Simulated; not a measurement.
# Ni4As4Se4, a composed functional: a self-consistent calculation at fixed positions

Program: an electronic-structure code (development build), plane waves with its own PAW datasets. The cell is a known structure type with other elements put in, then strained and with its atoms displaced. It was generated, and needn't be a real material.

## Input

Lengths are in Å, energies in eV and positions fractional. Keys for the starting density, mixing and convergence are left out.

```yaml
crystal:
  lattice:
    - [6.022544, 0.004889, 0.000441]
    - [0.004889, 6.026255, 0.002124]
    - [0.000441, 0.002124, 6.027308]
  atoms:
    - { symbol: Ni, position: [0.236506, 0.741175, 0.242676] }
    - { symbol: Ni, position: [0.249113, 0.243934, 0.741144] }
    - { symbol: Ni, position: [0.749745, 0.748007, 0.7508] }
    - { symbol: Ni, position: [0.743748, 0.257623, 0.254541] }
    - { symbol: As, position: [0.127731, 0.118238, 0.139924] }
    - { symbol: As, position: [0.375295, 0.883618, 0.625003] }
    - { symbol: As, position: [0.633176, 0.371201, 0.877965] }
    - { symbol: As, position: [0.882118, 0.629347, 0.362291] }
    - { symbol: Se, position: [0.642534, 0.865991, 0.134255] }
    - { symbol: Se, position: [0.869126, 0.1319, 0.630587] }
    - { symbol: Se, position: [0.148178, 0.633834, 0.862747] }
    - { symbol: Se, position: [0.367004, 0.373713, 0.369198] }
kpoints:
  mp_grid: { grid: [3, 3, 3], shift: [0.5, 0.0, 0.0] }
magnetization:
  spin_polarized: false
scf:
  occupations: { method: fermi_dirac }
  lower_state_search: "off"
hamiltonian:
  pseudopotentials: { kind: paw }
  xc: { exchange: { pbe: 0.34, b88: 0.66 }, correlation: vwn5 }
basis:
  ecutwfc: 420
```

## Result

- Free energy: -65168.0424 eV per cell, -5430.6702 eV per atom (its zero depends on the PAW datasets)
- Energy extrapolated to zero smearing: -65167.9330 eV per cell
- Valence electrons: 196
- k-points at the start of the run: 14
- Spin: not polarised

Electrons near each atom are the smooth valence density's integral over a sphere (radii in Å: Ni 1.38, As 1.40, Se 1.40). The spheres may overlap, only waves up to 11 Å⁻¹ are summed, and the values aren't ionic charges.

| Atom | Electrons |
|---|---|
| Ni 1 | 17.79 |
| Ni 2 | 17.71 |
| Ni 3 | 17.65 |
| Ni 4 | 17.73 |
| As 5 | 13.98 |
| As 6 | 14.01 |
| As 7 | 14.00 |
| As 8 | 14.06 |
| Se 9 | 15.13 |
| Se 10 | 15.13 |
| Se 11 | 15.13 |
| Se 12 | 15.13 |

Long-wave Fourier components of the smooth valence density, as its integral over the cell times exp(-iG·r), in electrons:

| h k l | d, Å | Re | Im |
|---|---|---|---|
| 0 0 1 | 6.027 | -1.19 | -1.56 |
| 0 1 0 | 6.026 | -0.30 | 0.52 |
| 1 0 0 | 6.022 | 1.29 | -0.48 |
| 1 1 0 | 4.263 | 1.37 | 3.89 |
| 0 1 1 | 4.263 | -0.20 | 6.91 |
| 1 0 1 | 4.261 | 0.25 | 0.77 |
| 0 1 -1 | 4.260 | -1.81 | 2.72 |
| 1 0 -1 | 4.260 | -1.40 | 2.16 |
| 1 -1 0 | 4.256 | 0.09 | -0.43 |
| 1 1 1 | 3.482 | 5.82 | -22.8 |
| 1 1 -1 | 3.480 | -0.64 | 23.0 |
| 1 -1 -1 | 3.478 | 1.70 | -22.4 |
| 1 -1 1 | 3.476 | -2.84 | 21.0 |
| 0 0 2 | 3.014 | -62.1 | -1.89 |

This state isn't known to be the ground state.
